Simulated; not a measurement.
# NCr5, r2SCAN: a self-consistent calculation at fixed positions

Program: an electronic-structure code (development build), plane waves with its own PAW datasets. The system is an isolated atom, molecule or cluster in a periodic box.

## Input

Lengths are in Å, energies in eV and positions fractional. Keys for the starting density, mixing and convergence are left out.

```yaml
crystal:
  lattice:
    - [11.992375, 0.0, 0.0]
    - [0.0, 11.992375, 0.0]
    - [0.0, 0.0, 11.992375]
  atoms:
    - { symbol: "N", position: [0.5, 0.5, 0.5] }
    - { symbol: Cr, position: [0.5, 0.5, 0.658999511], spin: 3 }
    - { symbol: Cr, position: [0.633129072, 0.578186916, 0.5], spin: 3 }
    - { symbol: Cr, position: [0.421813084, 0.633129072, 0.5], spin: 3 }
    - { symbol: Cr, position: [0.366870928, 0.421813084, 0.5], spin: 3 }
    - { symbol: Cr, position: [0.578186916, 0.366870928, 0.5], spin: 3 }
kpoints:
  mp_grid: { grid: [1, 1, 1], shift: [0.0, 0.0, 0.0] }
magnetization:
  spin_polarized: true
scf:
  occupations: { method: cold, width: 0.0373 }
hamiltonian:
  pseudopotentials: { kind: paw }
  xc: r2scan
basis:
  ecutwfc: 500
```

## Result

- Free energy: -17285.9400 eV per cell, -2880.9900 eV per atom (its zero depends on the PAW datasets)
- Energy extrapolated to zero smearing: -17285.9400 eV per cell
- Valence electrons: 75
- k-points at the start of the run: 1 (the crystal's symmetry wasn't imposed)
- Spin: collinear
- Total spin moment of the cell: about 5.0 μB

Electrons near each atom are the smooth valence density's integral over a sphere (radii in Å: N 1.02, Cr 1.40). The spheres may overlap, only waves up to 11 Å⁻¹ are summed, and the values aren't ionic charges. The spin moments are the program's own, from other spheres that don't overlap.

| Atom | Electrons | Spin moment, μB |
|---|---|---|
| N 1 | 5.36 | -0.07 |
| Cr 2 | 13.31 | 3.07 |
| Cr 3 | 13.35 | 2.93 |
| Cr 4 | 13.35 | 2.93 |
| Cr 5 | 13.36 | -2.91 |
| Cr 6 | 13.36 | -2.91 |

Long-wave Fourier components of the smooth valence density, as its integral over the cell times exp(-iG·r), in electrons:

| h k l | d, Å | Re | Im |
|---|---|---|---|
| 0 0 1 | 11.992 | -66.5 | 11.4 |
| 0 1 0 | 11.992 | -60.6 | 0.01 |
| 1 0 0 | 11.992 | -60.6 | 0.00 |
| 0 1 1 | 8.480 | 52.9 | -11.0 |
| 0 1 -1 | 8.480 | 52.9 | 11.0 |
| 1 0 1 | 8.480 | 52.9 | -11.0 |
| 1 0 -1 | 8.480 | 52.9 | 11.0 |
| 1 1 0 | 8.480 | 49.1 | 0.00 |
| 1 -1 0 | 8.480 | 49.1 | -0.02 |
| 1 1 1 | 6.924 | -42.0 | 10.7 |
| 1 1 -1 | 6.924 | -42.0 | -10.6 |
| 1 -1 1 | 6.924 | -41.9 | 10.7 |
| 1 -1 -1 | 6.924 | -41.9 | -10.7 |
| 0 0 2 | 5.996 | 48.9 | -11.6 |

A later search on this cell and these settings reached a state 9.9 meV per atom lower, so the state above isn't the ground state.
